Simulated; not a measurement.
# P6Sr2, Hartree-Fock: a self-consistent calculation at fixed positions

Program: an electronic-structure code (development build), plane waves with its own PAW datasets. The cell is strained, with displaced atoms. It was generated, and needn't be a real material.

## Input

Lengths are in Å, energies in eV and positions fractional. Keys for the starting density, mixing and convergence are left out.

```yaml
crystal:
  lattice:
    - [4.526731, 3.616694, 0.014197]
    - [4.49163, -3.572389, 0.037005]
    - [2.190811, 0.027242, -5.069546]
  atoms:
    - { symbol: P, position: [0.035951, 0.995081, 0.668564] }
    - { symbol: P, position: [0.987937, 0.968986, 0.304205] }
    - { symbol: Sr, position: [0.335492, 0.323717, 0.837506] }
    - { symbol: Sr, position: [0.693183, 0.661669, 0.117629] }
    - { symbol: P, position: [0.421558, 0.857859, 0.678365] }
    - { symbol: P, position: [0.105938, 0.605851, 0.343169] }
    - { symbol: P, position: [0.581201, 0.132119, 0.344924] }
    - { symbol: P, position: [0.884678, 0.400217, 0.670237] }
kpoints:
  mp_grid: { grid: [2, 2, 2], shift: [0, 0, 0] }
magnetization:
  spin_polarized: false
scf:
  occupations: { method: methfessel_paxton, width: 0.28 }
hamiltonian:
  pseudopotentials: { kind: paw }
  xc: hf
basis:
  ecutwfc: 420
```

## Result

The hybrid ran on the mesh above. Its free energy and density were then corrected to a 4×4×4 mesh, by adding the change that a PBE run showed between the two meshes.

- Free energy: -11463.2990 eV per cell, -1432.9124 eV per atom (its zero depends on the PAW datasets)
- Valence electrons: 50
- k-points at the start of the run: 8
- Spin: not polarised

Electrons near each atom are the smooth valence density's integral over a sphere (radii in Å: P 1.39, Sr 1.40). The spheres may overlap, only waves up to 11 Å⁻¹ are summed, and the values aren't ionic charges.

| Atom | Electrons |
|---|---|
| P 1 | 4.88 |
| P 2 | 5.09 |
| Sr 3 | 8.04 |
| Sr 4 | 8.02 |
| P 5 | 4.92 |
| P 6 | 5.22 |
| P 7 | 4.82 |
| P 8 | 4.95 |

Long-wave Fourier components of the smooth valence density, as its integral over the cell times exp(-iG·r), in electrons:

| h k l | d, Å | Re | Im |
|---|---|---|---|
| 1 0 0 | 5.451 | -0.09 | 0.24 |
| 0 1 0 | 5.416 | -1.20 | 0.72 |
| 0 0 1 | 5.082 | -0.86 | 1.46 |
| 1 0 1 | 4.325 | 3.30 | -0.13 |
| 0 1 1 | 4.280 | 2.48 | 0.36 |
| 1 1 0 | 4.149 | -4.03 | 0.50 |
| 1 1 1 | 4.093 | -2.41 | -1.80 |
| 1 -1 0 | 3.594 | 5.92 | -2.52 |
| 0 1 -1 | 3.315 | -11.0 | 1.06 |
| 1 0 -1 | 3.310 | -10.9 | 2.68 |
| 1 -1 1 | 2.943 | 6.69 | 0.12 |
| 1 -1 -1 | 2.926 | 8.71 | -1.04 |
| 2 1 1 | 2.752 | 3.21 | 0.06 |
| 1 1 -1 | 2.732 | -4.42 | -0.70 |

This state isn't known to be the ground state.
